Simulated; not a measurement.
# Tm2Cl2O4H4Sb, PBE: a self-consistent calculation at fixed positions

Program: an electronic-structure code (development build), plane waves with its own PAW datasets. The cell is a crystal's, with a point defect. It was generated, and needn't be a real material.

## Input

Lengths are in Å, energies in eV and positions fractional. Keys for the starting density, mixing and convergence are left out.

```yaml
crystal:
  lattice:
    - [6.703289, 0.034506, -0.045888]
    - [0.019882, 3.821032, 0.007369]
    - [-1.977525, 0.003075, 6.871567]
  atoms:
    - { symbol: Tm, position: [0.279044, 0.246892, 0.111766] }
    - { symbol: Tm, position: [0.720883, 0.730437, 0.905171] }
    - { symbol: Cl, position: [0.231711, 0.746074, 0.43624] }
    - { symbol: Cl, position: [0.763263, 0.239705, 0.574627] }
    - { symbol: O, position: [0.104419, 0.785346, 0.917574] }
    - { symbol: O, position: [0.898996, 0.25688, 0.099902] }
    - { symbol: H, position: [0.122318, 0.743978, 0.767397] }
    - { symbol: H, position: [0.87443, 0.278282, 0.228802] }
    - { symbol: O, position: [0.543201, 0.718255, 0.158827] }
    - { symbol: O, position: [0.458079, 0.266221, 0.832399] }
    - { symbol: H, position: [0.631731, 0.756412, 0.309437] }
    - { symbol: H, position: [0.351182, 0.245464, 0.697139] }
    - { symbol: Sb, position: [0.914343, 0.581737, 0.391861] }
kpoints:
  mp_grid: { grid: [3, 5, 3], shift: [0.5, 0.5, 0.0] }
magnetization:
  spin_polarized: false
scf:
  occupations: { method: fermi_dirac }
  lower_state_search: "off"
hamiltonian:
  pseudopotentials: { kind: paw }
  xc: pbe
basis:
  ecutwfc: 420
```

## Result

- Free energy: -36803.6393 eV per cell, -2831.0492 eV per atom (its zero depends on the PAW datasets)
- Energy extrapolated to zero smearing: -36803.1851 eV per cell
- Valence electrons: 103
- k-points at the start of the run: 23
- Spin: not polarised

Electrons near each atom are the smooth valence density's integral over a sphere (radii in Å: Tm 1.40, Cl 1.28, O 0.95, H 0.66, Sb 1.40). The spheres may overlap, only waves up to 11 Å⁻¹ are summed, and the values aren't ionic charges.

| Atom | Electrons |
|---|---|
| Tm 1 | 20.76 |
| Tm 2 | 20.77 |
| Cl 3 | 6.42 |
| Cl 4 | 6.35 |
| O 5 | 5.69 |
| O 6 | 5.84 |
| H 7 | 0.74 |
| H 8 | 1.19 |
| O 9 | 5.72 |
| O 10 | 5.75 |
| H 11 | 0.87 |
| H 12 | 0.91 |
| Sb 13 | 13.67 |

Long-wave Fourier components of the smooth valence density, as its integral over the cell times exp(-iG·r), in electrons:

| h k l | d, Å | Re | Im |
|---|---|---|---|
| 0 0 1 | 6.858 | 27.2 | -10.0 |
| 1 0 0 | 6.429 | 3.07 | 6.67 |
| 1 0 -1 | 5.537 | 3.27 | 3.23 |
| 1 0 1 | 4.141 | -25.8 | -9.71 |
| 0 1 0 | 3.821 | -11.4 | 4.72 |
| 1 0 -2 | 3.459 | 31.4 | -4.78 |
| 0 0 2 | 3.429 | 13.9 | 7.76 |
| 0 1 1 | 3.343 | -5.99 | 2.69 |
| 0 1 -1 | 3.332 | 15.7 | -7.60 |
| 1 1 0 | 3.301 | -28.7 | -3.15 |
| 2 0 -1 | 3.291 | -27.2 | -5.24 |
| 1 -1 0 | 3.269 | 19.2 | -11.1 |
| 2 0 0 | 3.214 | -23.2 | 8.05 |
| 1 1 -1 | 3.154 | -11.0 | -10.7 |

This state isn't known to be the ground state.
